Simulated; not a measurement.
# P2Sc2O6, PBE: a self-consistent calculation at fixed positions

Program: an electronic-structure code (development build), plane waves with its own PAW datasets. The cell is a known structure type with other elements put in, at an estimated volume. It was generated, and needn't be a real material.

## Input

Lengths are in Å, energies in eV and positions fractional. Keys for the starting density, mixing and convergence are left out.

```yaml
crystal:
  lattice:
    - [1.784423, 3.090723, 0.0]
    - [-3.568857, 0.0, 0.0]
    - [0.0, 0.0, 11.161924]
  atoms:
    - { symbol: P, position: [0.0, 0.0, 0.0] }
    - { symbol: P, position: [0.0, 0.0, 0.5] }
    - { symbol: Sc, position: [0.66667, 0.33334, 0.25] }
    - { symbol: Sc, position: [0.33333, 0.66667, 0.75] }
    - { symbol: O, position: [0.0, 0.0, 0.25] }
    - { symbol: O, position: [0.0, 0.0, 0.75] }
    - { symbol: O, position: [0.66667, 0.33334, 0.08707] }
    - { symbol: O, position: [0.33333, 0.66667, 0.58707] }
    - { symbol: O, position: [0.66667, 0.33334, 0.41293] }
    - { symbol: O, position: [0.33334, 0.66667, 0.91293] }
kpoints:
  mp_grid: { grid: [6, 6, 2], shift: [0.0, 0.0, 0.5] }
magnetization:
  spin_polarized: false
scf:
  occupations: { method: fermi_dirac }
  lower_state_search: "off"
hamiltonian:
  pseudopotentials: { kind: paw }
  xc: pbe
basis:
  ecutwfc: 420
```

## Result

- Free energy: -9187.6917 eV per cell, -918.7692 eV per atom (its zero depends on the PAW datasets)
- Energy extrapolated to zero smearing: -9187.6898 eV per cell
- Valence electrons: 68
- k-points at the start of the run: 7
- Spin: not polarised

Electrons near each atom are the smooth valence density's integral over a sphere (radii in Å: P 1.39, Sc 1.40, O 0.95). The spheres may overlap, only waves up to 11 Å⁻¹ are summed, and the values aren't ionic charges.

| Atom | Electrons |
|---|---|
| P 1 | 3.78 |
| P 2 | 3.78 |
| Sc 3 | 10.93 |
| Sc 4 | 10.93 |
| O 5 | 5.71 |
| O 6 | 5.71 |
| O 7 | 5.66 |
| O 8 | 5.66 |
| O 9 | 5.66 |
| O 10 | 5.66 |

Long-wave Fourier components of the smooth valence density, as its integral over the cell times exp(-iG·r), in electrons:

| h k l | d, Å | Re | Im |
|---|---|---|---|
| 0 0 2 | 5.581 | -12.0 | 0.00 |
| 0 1 0 | 3.091 | -3.05 | 0.00 |
| 1 -1 0 | 3.091 | -3.05 | 0.00 |
| 1 0 0 | 3.091 | -3.05 | 0.00 |
| 0 1 1 | 2.979 | -19.2 | 0.00 |
| 0 1 -1 | 2.979 | 19.2 | 0.00 |
| 1 -1 1 | 2.979 | -19.2 | 0.00 |
| 1 -1 -1 | 2.979 | 19.2 | 0.00 |
| 1 0 1 | 2.979 | 19.2 | 0.00 |
| 1 0 -1 | 2.979 | -19.2 | 0.00 |
| 0 0 4 | 2.791 | 13.1 | 0.00 |
| 0 1 2 | 2.704 | -4.17 | 0.00 |
| 0 1 -2 | 2.704 | -4.17 | 0.00 |
| 1 -1 2 | 2.704 | -4.17 | 0.00 |

This state isn't known to be the ground state.
